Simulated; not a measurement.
# O3AgN, PBE: a self-consistent calculation at fixed positions

Program: an electronic-structure code (development build), plane waves with its own PAW datasets. The cell matches entry 2105347 of the Crystallography Open Database, at 0.979 times its volume per atom.

## Input

Lengths are in Å, energies in eV and positions fractional. Keys for the starting density, mixing and convergence are left out.

```yaml
crystal:
  lattice:
    - [2.579591, 1.489331, 2.809947]
    - [-2.579591, 1.489331, 2.809947]
    - [0.0, -2.978653, 2.809947]
  atoms:
    - { symbol: O, position: [0.5573, 0.1571, 0.5573] }
    - { symbol: O, position: [0.5573, 0.5573, 0.1571] }
    - { symbol: O, position: [0.1571, 0.5573, 0.5573] }
    - { symbol: Ag, position: [0.0, 0.0, 0.0] }
    - { symbol: "N", position: [0.4269, 0.4269, 0.4269] }
kpoints:
  mp_grid: { grid: [5, 5, 5], shift: [0.5, 0.5, 0.5] }
magnetization:
  spin_polarized: false
scf:
  occupations: { method: fermi_dirac }
  lower_state_search: "off"
hamiltonian:
  pseudopotentials: { kind: paw }
  xc: pbe
basis:
  ecutwfc: 420
```

## Result

- Free energy: -9669.9884 eV per cell, -1933.9977 eV per atom (its zero depends on the PAW datasets)
- Energy extrapolated to zero smearing: -9669.9884 eV per cell
- Valence electrons: 42
- k-points at the start of the run: 19
- Spin: not polarised

Electrons near each atom are the smooth valence density's integral over a sphere (radii in Å: O 0.95, Ag 1.40, N 1.02). The spheres may overlap, only waves up to 11 Å⁻¹ are summed, and the values aren't ionic charges.

| Atom | Electrons |
|---|---|
| O 1 | 6.13 |
| O 2 | 6.13 |
| O 3 | 6.13 |
| Ag 4 | 17.71 |
| N 5 | 7.48 |

Long-wave Fourier components of the smooth valence density, as the integral over the cell of the density times exp(-iG·r), in electrons:

| h k l | d, Å | Re | Im |
|---|---|---|---|
| 0 0 1 | 3.948 | 4.98 | -2.19 |
| 0 1 0 | 3.948 | 4.98 | -2.19 |
| 1 0 0 | 3.948 | 4.98 | -2.19 |
| 0 1 1 | 3.066 | 16.1 | 8.11 |
| 1 0 1 | 3.066 | 16.1 | 8.11 |
| 1 1 0 | 3.066 | 16.1 | 8.11 |
| 1 1 1 | 2.810 | 9.85 | -15.4 |
| 0 1 -1 | 2.580 | 11.2 | 0.00 |
| 1 0 -1 | 2.580 | 11.2 | 0.00 |
| 1 -1 0 | 2.580 | 11.2 | 0.00 |
| 1 1 -1 | 2.159 | 14.4 | -5.57 |
| 1 -1 1 | 2.159 | 14.4 | -5.57 |
| 1 -1 -1 | 2.159 | 14.4 | 5.57 |
| 0 0 2 | 1.974 | 12.8 | -5.18 |

This state isn't known to be the ground state.
